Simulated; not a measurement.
# Cs2Cl4Cd2, a composed functional: a self-consistent calculation at fixed positions

Program: an electronic-structure code (development build), plane waves with its own PAW datasets. The cell is a known structure type with other elements put in, at an estimated volume. It was generated, and needn't be a real material.

## Input

Lengths are in Å, energies in eV and positions fractional. Keys for the starting density, mixing and convergence are left out.

```yaml
crystal:
  lattice:
    - [4.388101, 0.0, 0.0]
    - [2.194051, -9.631329, 0.0]
    - [0.0, 0.0, -5.703849]
  atoms:
    - { symbol: Cs, position: [0.583, 0.834, 0.75] }
    - { symbol: Cs, position: [0.417, 0.166, 0.25] }
    - { symbol: Cl, position: [0.2199, 0.5602, 0.75] }
    - { symbol: Cl, position: [0.7801, 0.4398, 0.25] }
    - { symbol: Cd, position: [0.8001, 0.3998, 0.75] }
    - { symbol: Cd, position: [0.1999, 0.6002, 0.25] }
    - { symbol: Cl, position: [0.9295, 0.141, 0.75] }
    - { symbol: Cl, position: [0.0705, 0.859, 0.25] }
kpoints:
  mp_grid: { grid: [4, 2, 3], shift: [0.0, 0.5, 0.0] }
magnetization:
  spin_polarized: false
scf:
  occupations: { method: fermi_dirac }
  lower_state_search: "off"
hamiltonian:
  pseudopotentials: { kind: paw }
  xc:
    exchange: { pbe: { weight: 1.0, kappa: 0.625, mu: 0.1255 } }
    correlation: pbe
basis:
  ecutwfc: 420
```

## Result

- Free energy: -31740.1522 eV per cell, -3967.5190 eV per atom (its zero depends on the PAW datasets)
- Energy extrapolated to zero smearing: -31740.0933 eV per cell
- Valence electrons: 86
- k-points at the start of the run: 8
- Spin: not polarised

Electrons near each atom are the smooth valence density's integral over a sphere (radii in Å: Cs 1.40, Cl 1.28, Cd 1.40). The spheres may overlap, only waves up to 11 Å⁻¹ are summed, and the values aren't ionic charges.

| Atom | Electrons |
|---|---|
| Cs 1 | 6.68 |
| Cs 2 | 6.68 |
| Cl 3 | 6.19 |
| Cl 4 | 6.19 |
| Cd 5 | 18.69 |
| Cd 6 | 18.69 |
| Cl 7 | 6.20 |
| Cl 8 | 6.20 |

Long-wave Fourier components of the smooth valence density, as its integral over the cell times exp(-iG·r), in electrons:

| h k l | d, Å | Re | Im |
|---|---|---|---|
| 0 1 0 | 9.631 | -26.8 | 0.00 |
| 0 1 1 | 4.908 | 14.6 | 0.00 |
| 0 1 -1 | 4.908 | -14.6 | 0.00 |
| 0 2 0 | 4.816 | 10.5 | 0.00 |
| 1 0 0 | 4.279 | 12.4 | 0.00 |
| 1 1 0 | 4.279 | 12.4 | 0.00 |
| 0 2 1 | 3.680 | -21.1 | 0.00 |
| 0 2 -1 | 3.680 | 21.1 | 0.00 |
| 1 -1 0 | 3.623 | -26.9 | 0.00 |
| 1 2 0 | 3.623 | -26.9 | 0.00 |
| 1 0 1 | 3.423 | -26.9 | 0.00 |
| 1 0 -1 | 3.423 | 26.9 | 0.00 |
| 1 1 1 | 3.423 | 26.9 | 0.00 |
| 1 1 -1 | 3.423 | -26.9 | 0.00 |

This state isn't known to be the ground state.
